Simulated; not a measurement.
# Al2Tm2, r2SCAN: a self-consistent calculation at fixed positions

Program: an electronic-structure code (development build), plane waves with its own PAW datasets. The cell is a known structure type with other elements put in, at an estimated volume. It was generated, and needn't be a real material.

## Input

Lengths are in Å, energies in eV and positions fractional. Keys for the starting density, mixing and convergence are left out.

```yaml
crystal:
  lattice:
    - [2.50094687, 5.00189374, 2.50094687]
    - [2.50094687, 0.0, 2.50094687]
    - [-2.50094687, 0.0, 2.50094687]
  atoms:
    - { symbol: Al, position: [0.0, 0.0, 0.0] }
    - { symbol: Al, position: [0.5, 0.0, 0.5] }
    - { symbol: Tm, position: [0.0, 0.5, 0.5] }
    - { symbol: Tm, position: [0.5, 0.5, 0.0] }
kpoints:
  mp_grid: { grid: [4, 6, 5], shift: [0.5, 0.0, 0.5] }
magnetization:
  spin_polarized: true
scf:
  occupations: { method: fermi_dirac, width: 0.1115 }
hamiltonian:
  pseudopotentials: { kind: paw }
  xc: r2scan
basis:
  ecutwfc: 500
```

## Result

- Free energy: -26920.2904 eV per cell, -6730.0726 eV per atom (its zero depends on the PAW datasets)
- Energy extrapolated to zero smearing: -26920.2047 eV per cell
- Valence electrons: 52
- k-points at the start of the run: 60 (the crystal's symmetry wasn't imposed)
- Spin: collinear
- Total spin moment of the cell: about 3.6 μB

Electrons near each atom are the smooth valence density's integral over a sphere (radii in Å: Al 1.40, Tm 1.40). The spheres may overlap, only waves up to 11 Å⁻¹ are summed, and the values aren't ionic charges. The spin moments are the program's own, from other spheres that don't overlap.

| Atom | Electrons | Spin moment, μB |
|---|---|---|
| Al 1 | 2.83 | 0.00 |
| Al 2 | 2.83 | 0.00 |
| Tm 3 | 21.52 | 1.78 |
| Tm 4 | 21.52 | 1.78 |

Long-wave Fourier components of the smooth valence density, as its integral over the cell times exp(-iG·r), in electrons:

| h k l | d, Å | Re | Im |
|---|---|---|---|
| 0 1 0 | 2.888 | -29.7 | 0.00 |
| 1 0 1 | 2.888 | -29.7 | 0.00 |
| 1 0 -1 | 2.888 | -29.7 | 0.00 |
| 2 1 0 | 2.888 | -29.7 | 0.00 |
| 1 1 1 | 2.501 | 27.8 | 0.00 |
| 1 1 -1 | 2.501 | 27.8 | 0.00 |
| 2 0 0 | 2.501 | 27.8 | 0.00 |
| 3 1 1 | 1.768 | 19.8 | 0.00 |
| 3 1 -1 | 1.768 | 19.8 | 0.00 |
| 0 0 2 | 1.768 | 19.8 | 0.00 |
| 1 -1 1 | 1.768 | 19.8 | 0.00 |
| 1 -1 -1 | 1.768 | 19.8 | 0.00 |
| 2 2 0 | 1.768 | 19.8 | 0.00 |
| 0 1 2 | 1.508 | -16.4 | 0.00 |

This state isn't known to be the ground state. An open f shell has many self-consistent states, and a run often ends in a higher one.
